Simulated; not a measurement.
# SnTiO3, PBE with spin-orbit coupling: a self-consistent calculation at fixed positions

Program: an electronic-structure code (development build), plane waves with its own PAW datasets. The cell is a known structure type with other elements put in, at an estimated volume. It was generated, and needn't be a real material.

## Input

Lengths are in Å, energies in eV and positions fractional. Keys for the starting density, mixing and convergence are left out.

```yaml
crystal:
  lattice:
    - [3.828163, 0.0, 0.0]
    - [0.0, 3.828163, 0.0]
    - [0.0, 0.0, 4.099427]
  atoms:
    - { symbol: Sn, position: [0.0, 0.0, 0.0] }
    - { symbol: Ti, position: [0.5, 0.5, 0.54], spin: 1, spin_axis: [0.0, 0.0, 1.0] }
    - { symbol: O, position: [0.5, 0.5, 0.118] }
    - { symbol: O, position: [0.5, 0.0, 0.621] }
    - { symbol: O, position: [0.0, 0.5, 0.621] }
kpoints:
  mp_grid: { grid: [5, 5, 5], shift: [0.5, 0.5, 0.0] }
magnetization:
  noncollinear: true
  spin_orbit: true
scf:
  occupations: { method: fermi_dirac }
hamiltonian:
  pseudopotentials: { kind: paw_fr }
  xc: pbe
basis:
  ecutwfc: 420
```

## Result

- Free energy: -10232.0583 eV per cell, -2046.4117 eV per atom (its zero depends on the PAW datasets)
- Energy extrapolated to zero smearing: -10232.0582 eV per cell
- Valence electrons: 44
- k-points at the start of the run: 20
- Spin: spinor wavefunctions, with every site's spin moment under 0.01 μB

Electrons near each atom are the smooth valence density's integral over a sphere (radii in Å: Sn 1.40, Ti 1.40, O 0.95). The spheres may overlap, only waves up to 11 Å⁻¹ are summed, and the values aren't ionic charges.

| Atom | Electrons |
|---|---|
| Sn 1 | 12.00 |
| Ti 2 | 12.38 |
| O 3 | 5.73 |
| O 4 | 5.74 |
| O 5 | 5.74 |

Long-wave Fourier components of the smooth valence density, as the integral over the cell of the density times exp(-iG·r), in electrons:

| h k l | d, Å | Re | Im |
|---|---|---|---|
| 0 0 1 | 4.099 | -2.19 | 5.74 |
| 0 1 0 | 3.828 | -3.87 | 0.00 |
| 1 0 0 | 3.828 | -3.87 | 0.00 |
| 0 1 1 | 2.798 | 11.1 | 1.17 |
| 0 1 -1 | 2.798 | 11.1 | -1.17 |
| 1 0 1 | 2.798 | 11.1 | 1.17 |
| 1 0 -1 | 2.798 | 11.1 | -1.17 |
| 1 1 0 | 2.707 | 9.81 | 0.00 |
| 1 -1 0 | 2.707 | 9.81 | 0.00 |
| 1 1 1 | 2.259 | 8.48 | -5.96 |
| 1 1 -1 | 2.259 | 8.48 | 5.96 |
| 1 -1 1 | 2.259 | 8.48 | -5.96 |
| 1 -1 -1 | 2.259 | 8.48 | 5.96 |
| 0 0 2 | 2.050 | 10.3 | -11.8 |

This state isn't known to be the ground state.
